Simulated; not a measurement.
# Ni2SnV, PBE: a self-consistent calculation at fixed positions

Program: an electronic-structure code (development build), plane waves with its own PAW datasets. The cell matches entry 1522212 of the Crystallography Open Database, at 0.984 times its volume per atom.

## Input

Lengths are in Å, energies in eV and positions fractional. Keys for the starting density, mixing and convergence are left out.

```yaml
crystal:
  lattice:
    - [0.0, 3.000782, 3.000782]
    - [3.000782, 0.0, 3.000782]
    - [3.000782, 3.000782, 0.0]
  atoms:
    - { symbol: Ni, position: [0.25, 0.25, 0.25] }
    - { symbol: Ni, position: [0.75, 0.75, 0.75] }
    - { symbol: Sn, position: [0.0, 0.0, 0.0] }
    - { symbol: V, position: [0.5, 0.5, 0.5] }
kpoints:
  mp_grid: { grid: [5, 5, 5], shift: [0.0, 0.0, 0.0] }
magnetization:
  spin_polarized: false
scf:
  occupations: { method: fermi_dirac }
  lower_state_search: "off"
hamiltonian:
  pseudopotentials: { kind: paw }
  xc: pbe
basis:
  ecutwfc: 420
```

## Result

- Free energy: -20616.5294 eV per cell, -5154.1324 eV per atom (its zero depends on the PAW datasets)
- Energy extrapolated to zero smearing: -20616.4475 eV per cell
- Valence electrons: 63
- k-points at the start of the run: 10
- Spin: not polarised

Electrons near each atom are the smooth valence density's integral over a sphere (radii in Å: Ni 1.38, Sn 1.40, V 1.40). The spheres may overlap, only waves up to 11 Å⁻¹ are summed, and the values aren't ionic charges.

| Atom | Electrons |
|---|---|
| Ni 1 | 17.95 |
| Ni 2 | 17.95 |
| Sn 3 | 12.68 |
| V 4 | 12.29 |

Long-wave Fourier components of the smooth valence density, as its integral over the cell times exp(-iG·r), in electrons:

| h k l | d, Å | Re | Im |
|---|---|---|---|
| 0 0 1 | 3.465 | -0.02 | 0.00 |
| 0 1 0 | 3.465 | -0.02 | 0.00 |
| 1 0 0 | 3.465 | -0.02 | 0.00 |
| 1 1 1 | 3.465 | -0.02 | 0.00 |
| 0 1 1 | 3.001 | -10.8 | 0.00 |
| 1 0 1 | 3.001 | -10.8 | 0.00 |
| 1 1 0 | 3.001 | -10.8 | 0.00 |
| 1 2 1 | 2.122 | 33.6 | 0.00 |
| 2 1 1 | 2.122 | 33.6 | 0.00 |
| 0 1 -1 | 2.122 | 33.6 | 0.00 |
| 1 0 -1 | 2.122 | 33.6 | 0.00 |
| 1 1 2 | 2.122 | 33.6 | 0.00 |
| 1 -1 0 | 2.122 | 33.6 | 0.00 |
| 0 1 2 | 1.810 | -0.48 | 0.00 |

This state isn't known to be the ground state.
